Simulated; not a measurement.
# H4K2N2, r2SCAN: a self-consistent calculation at fixed positions

Program: an electronic-structure code (development build), plane waves with its own PAW datasets. The cell is a slab in vacuum. It was generated, and needn't be a real material.

## Input

Lengths are in Å, energies in eV and positions fractional. Keys for the starting density, mixing and convergence are left out.

```yaml
crystal:
  lattice:
    - [6.403085, 0.0, 0.0]
    - [0.149863, -3.797614, 0.0]
    - [0.0, 0.0, 19.4911655]
  atoms:
    - { symbol: H, position: [0.835359, 0.024172, 0.44910255] }
    - { symbol: H, position: [0.036597, 0.497834, 0.55162135] }
    - { symbol: H, position: [0.041194, 0.929773, 0.54964465] }
    - { symbol: H, position: [0.852945, 0.45212, 0.45168012] }
    - { symbol: K, position: [0.281848, 0.229067, 0.43609501] }
    - { symbol: K, position: [0.617563, 0.719927, 0.56390499] }
    - { symbol: "N", position: [0.748259, 0.219471, 0.45106837] }
    - { symbol: "N", position: [0.150064, 0.730366, 0.5494505] }
kpoints:
  mp_grid: { grid: [3, 5, 1], shift: [0.0, 0.5, 0.0] }
magnetization:
  spin_polarized: false
scf:
  occupations: { method: fermi_dirac }
  lower_state_search: "off"
hamiltonian:
  pseudopotentials: { kind: paw }
  xc: r2scan
efield:
  axis: 3
  dipole_correction: true
basis:
  ecutwfc: 500
```

## Result

- Free energy: -3919.3696 eV per cell, -489.9212 eV per atom (its zero depends on the PAW datasets)
- Energy extrapolated to zero smearing: -3919.3696 eV per cell
- Valence electrons: 32
- k-points at the start of the run: 8
- Spin: not polarised

Electrons near each atom are the smooth valence density's integral over a sphere (radii in Å: H 0.66, K 1.40, N 1.02). The spheres may overlap, only waves up to 11 Å⁻¹ are summed, and the values aren't ionic charges.

| Atom | Electrons |
|---|---|
| H 1 | 1.20 |
| H 2 | 0.76 |
| H 3 | 0.99 |
| H 4 | 0.80 |
| K 5 | 7.81 |
| K 6 | 7.81 |
| N 7 | 5.18 |
| N 8 | 5.03 |

Long-wave Fourier components of the smooth valence density, as its integral over the cell times exp(-iG·r), in electrons:

| h k l | d, Å | Re | Im |
|---|---|---|---|
| 0 0 1 | 19.491 | -29.5 | 0.03 |
| 0 0 2 | 9.746 | 22.8 | -0.05 |
| 0 0 3 | 6.497 | -13.4 | 0.04 |
| 1 0 0 | 6.398 | -1.59 | -0.36 |
| 1 0 1 | 6.079 | 0.00 | -0.09 |
| 1 0 -1 | 6.079 | 2.59 | 0.62 |
| 1 0 2 | 5.348 | 1.67 | 0.58 |
| 1 0 -2 | 5.348 | -2.65 | -0.60 |
| 0 0 4 | 4.873 | 3.54 | -0.02 |
| 1 0 3 | 4.559 | -2.87 | -0.94 |
| 1 0 -3 | 4.559 | 1.71 | 0.28 |
| 0 0 5 | 3.898 | 4.96 | -0.02 |
| 1 0 4 | 3.877 | 3.20 | 1.03 |
| 1 0 -4 | 3.877 | 0.00 | 0.25 |

This state isn't known to be the ground state.
